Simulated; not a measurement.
# Pt4Ba8, r2SCAN: a self-consistent calculation at fixed positions

Program: an electronic-structure code (development build), plane waves with its own PAW datasets. The cell is disordered. It was generated, and needn't be a real material.

## Input

Lengths are in Å, energies in eV and positions fractional. Keys for the starting density, mixing and convergence are left out.

```yaml
crystal:
  lattice:
    - [7.187582, 0.973134, 0.314103]
    - [0.830074, 7.305428, 1.066567]
    - [-0.500641, 0.223978, 6.639763]
  atoms:
    - { symbol: Pt, position: [0.176356, 0.831567, 0.215599] }
    - { symbol: Pt, position: [0.360611, 0.583024, 0.492413] }
    - { symbol: Pt, position: [0.17577, 0.045062, 0.464477] }
    - { symbol: Pt, position: [0.521628, 0.82423, 0.29366] }
    - { symbol: Ba, position: [0.445848, 0.395264, 0.147526] }
    - { symbol: Ba, position: [0.704875, 0.382042, 0.742586] }
    - { symbol: Ba, position: [0.972276, 0.434075, 0.300305] }
    - { symbol: Ba, position: [0.403676, 0.792157, 0.812912] }
    - { symbol: Ba, position: [0.772802, 0.054953, 0.446368] }
    - { symbol: Ba, position: [0.765893, 0.938887, 0.985065] }
    - { symbol: Ba, position: [0.149667, 0.189035, 0.941152] }
    - { symbol: Ba, position: [0.019912, 0.641302, 0.713041] }
kpoints:
  mp_grid: { grid: [3, 3, 3], shift: [0.0, 0.0, 0.0] }
magnetization:
  spin_polarized: false
scf:
  occupations: { method: fermi_dirac }
  lower_state_search: "off"
hamiltonian:
  pseudopotentials: { kind: paw }
  xc: r2scan
basis:
  ecutwfc: 500
```

## Result

- Free energy: -97861.0877 eV per cell, -8155.0906 eV per atom (its zero depends on the PAW datasets)
- Energy extrapolated to zero smearing: -97860.9190 eV per cell
- Valence electrons: 152
- k-points at the start of the run: 14
- Spin: not polarised

Electrons near each atom are the smooth valence density's integral over a sphere (radii in Å: Pt 1.40, Ba 1.40). The spheres may overlap, only waves up to 11 Å⁻¹ are summed, and the values aren't ionic charges.

| Atom | Electrons |
|---|---|
| Pt 1 | 17.29 |
| Pt 2 | 17.29 |
| Pt 3 | 17.14 |
| Pt 4 | 17.10 |
| Ba 5 | 7.54 |
| Ba 6 | 7.63 |
| Ba 7 | 7.51 |
| Ba 8 | 7.59 |
| Ba 9 | 7.58 |
| Ba 10 | 7.58 |
| Ba 11 | 7.56 |
| Ba 12 | 7.59 |

Long-wave Fourier components of the smooth valence density, as the integral over the cell of the density times exp(-iG·r), in electrons:

| h k l | d, Å | Re | Im |
|---|---|---|---|
| 0 1 0 | 7.078 | 12.4 | 25.8 |
| 1 0 0 | 7.014 | -5.92 | -29.5 |
| 0 0 1 | 6.551 | -22.2 | -25.9 |
| 1 1 0 | 5.779 | 24.5 | -18.9 |
| 0 1 1 | 5.308 | 16.3 | -20.0 |
| 1 0 -1 | 4.969 | 16.4 | 7.39 |
| 1 0 1 | 4.625 | -10.4 | 19.3 |
| 1 1 1 | 4.536 | -20.9 | 5.18 |
| 1 -1 0 | 4.444 | -4.35 | 11.7 |
| 0 1 -1 | 4.427 | -12.8 | 8.84 |
| 1 1 -1 | 4.156 | -4.73 | 12.0 |
| 1 -1 -1 | 3.983 | -5.68 | -10.8 |
| 1 2 0 | 3.547 | -3.40 | -9.08 |
| 0 2 0 | 3.539 | 6.19 | 10.2 |

This state isn't known to be the ground state.
